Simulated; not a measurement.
# Cu2Se6Tb2S2, a composed functional: a self-consistent calculation at fixed positions

Program: an electronic-structure code (development build), plane waves with its own PAW datasets. The cell is a slab in vacuum. It was generated, and needn't be a real material.

## Input

Lengths are in Å, energies in eV and positions fractional. Keys for the starting density, mixing and convergence are left out.

```yaml
crystal:
  lattice:
    - [3.966965, 0.0, 0.0]
    - [0.033857, -10.522445, 0.0]
    - [0.0, 0.0, 22.7436335]
  atoms:
    - { symbol: Cu, position: [0.185223, 0.749561, 0.3883667] }
    - { symbol: Cu, position: [0.679463, 0.249652, 0.37373096] }
    - { symbol: Se, position: [0.685189, 0.75532, 0.50924978] }
    - { symbol: Se, position: [0.678606, 0.25123, 0.58102974] }
    - { symbol: Tb, position: [0.670495, 0.003567, 0.5487748] }
    - { symbol: Tb, position: [0.674402, 0.498732, 0.54562554] }
    - { symbol: Se, position: [0.179937, 0.945789, 0.62420935] }
    - { symbol: Se, position: [0.186154, 0.442424, 0.46823772] }
    - { symbol: Se, position: [0.172615, 0.064378, 0.46851935] }
    - { symbol: Se, position: [0.174658, 0.558328, 0.62626904] }
    - { symbol: S, position: [0.189165, 0.747976, 0.57277144] }
    - { symbol: S, position: [0.181847, 0.251865, 0.52028667] }
kpoints:
  mp_grid: { grid: [5, 2, 1], shift: [0.5, 0.5, 0.0] }
magnetization:
  spin_polarized: false
scf:
  occupations: { method: fermi_dirac }
  lower_state_search: "off"
hamiltonian:
  pseudopotentials: { kind: paw }
  xc:
    exchange: { pbe: { weight: 1.0, kappa: 0.59, mu: 0.1195 } }
    correlation: { pbe: { weight: 1.0, beta: 0.0488 } }
efield:
  axis: 3
  dipole_correction: true
basis:
  ecutwfc: 420
```

## Result

- Free energy: -67096.5955 eV per cell, -5591.3830 eV per atom (its zero depends on the PAW datasets)
- Energy extrapolated to zero smearing: -67095.7828 eV per cell
- Valence electrons: 184
- k-points at the start of the run: 5
- Spin: not polarised

Electrons near each atom are the smooth valence density's integral over a sphere (radii in Å: Cu 1.40, Se 1.40, Tb 1.40, S 1.32). The spheres may overlap, only waves up to 11 Å⁻¹ are summed, and the values aren't ionic charges.

| Atom | Electrons |
|---|---|
| Cu 1 | 17.87 |
| Cu 2 | 17.83 |
| Se 3 | 15.00 |
| Se 4 | 15.10 |
| Tb 5 | 17.10 |
| Tb 6 | 17.06 |
| Se 7 | 15.06 |
| Se 8 | 15.07 |
| Se 9 | 15.04 |
| Se 10 | 15.02 |
| S 11 | 5.28 |
| S 12 | 5.36 |

Long-wave Fourier components of the smooth valence density, as its integral over the cell times exp(-iG·r), in electrons:

| h k l | d, Å | Re | Im |
|---|---|---|---|
| 0 0 1 | 22.744 | -158 | 13.6 |
| 0 0 2 | 11.372 | 93.8 | -23.2 |
| 0 1 0 | 10.522 | 0.14 | -1.33 |
| 0 1 1 | 9.550 | -6.17 | 2.00 |
| 0 1 -1 | 9.550 | 5.85 | 1.35 |
| 0 1 2 | 7.723 | 6.57 | -3.11 |
| 0 1 -2 | 7.723 | -6.37 | -1.61 |
| 0 0 3 | 7.581 | -24.0 | 27.3 |
| 0 1 3 | 6.151 | -0.42 | 3.72 |
| 0 1 -3 | 6.151 | 0.91 | 1.36 |
| 0 0 4 | 5.686 | -20.1 | -26.7 |
| 0 2 0 | 5.261 | 1.66 | -0.89 |
| 0 2 1 | 5.126 | -4.83 | 33.9 |
| 0 2 -1 | 5.126 | -5.27 | -32.7 |

This state isn't known to be the ground state.
